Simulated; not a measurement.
# Te2Ni, a composed functional: a self-consistent calculation at fixed positions

Program: an electronic-structure code (development build), plane waves with its own PAW datasets. The cell is strained, with displaced atoms. It was generated, and needn't be a real material.

## Input

Lengths are in Å, energies in eV and positions fractional. Keys for the starting density, mixing and convergence are left out.

```yaml
crystal:
  lattice:
    - [1.863922, 3.139273, -0.00922]
    - [-1.962656, 3.196278, -0.122116]
    - [0.154885, -0.10403, 5.252392]
  atoms:
    - { symbol: Te, position: [0.376431, 0.264949, 0.280844], spin: 0.0 }
    - { symbol: Te, position: [0.624967, 0.779638, 0.787769], spin: 0.0 }
    - { symbol: Ni, position: [0.995181, 0.051994, 0.991959], spin: 2.0 }
kpoints:
  mp_grid: { grid: [3, 3, 2], shift: [0, 0, 0] }
magnetization:
  spin_polarized: true
scf:
  occupations: { method: fermi_dirac }
hamiltonian:
  pseudopotentials: { kind: paw }
  xc:
    exchange: pbe
    correlation: pbe
    exx: { coeff: 0.249, omega: 0.323 }
basis:
  ecutwfc: 420
```

## Result

The hybrid ran on the mesh above. Its free energy and density were then corrected to a 6×5×4 mesh, by adding the change that a PBE run showed between the two meshes.

- Free energy: -19806.1467 eV per cell, -6602.0489 eV per atom (its zero depends on the PAW datasets)
- Valence electrons: 50
- k-points at the start of the run: 10
- Spin: collinear, with every site's spin moment under 0.01 μB

Electrons near each atom are the smooth valence density's integral over a sphere (radii in Å: Te 1.40, Ni 1.38). The spheres may overlap, only waves up to 11 Å⁻¹ are summed, and the values aren't ionic charges.

| Atom | Electrons |
|---|---|
| Te 1 | 14.16 |
| Te 2 | 14.31 |
| Ni 3 | 18.41 |

Long-wave Fourier components of the smooth valence density, as its integral over the cell times exp(-iG·r), in electrons:

| h k l | d, Å | Re | Im |
|---|---|---|---|
| 0 0 1 | 5.242 | 16.8 | 0.69 |
| 0 1 0 | 3.313 | 14.5 | -4.70 |
| 1 0 0 | 3.230 | 0.07 | 0.48 |
| 1 1 0 | 3.165 | -0.77 | -2.03 |
| 0 1 -1 | 2.895 | 30.6 | -3.62 |
| 1 0 1 | 2.786 | 0.88 | 3.80 |
| 1 1 -1 | 2.758 | 0.36 | -5.32 |
| 0 1 1 | 2.715 | -3.47 | 2.41 |
| 1 0 -1 | 2.715 | 24.5 | 2.17 |
| 1 1 1 | 2.664 | 22.8 | -7.02 |
| 0 0 2 | 2.621 | -2.32 | 8.20 |
| 0 1 -2 | 2.130 | 10.1 | -4.60 |
| 1 0 2 | 2.065 | 18.4 | -2.18 |
| 1 1 -2 | 2.059 | 18.3 | -1.68 |

This state isn't known to be the ground state.
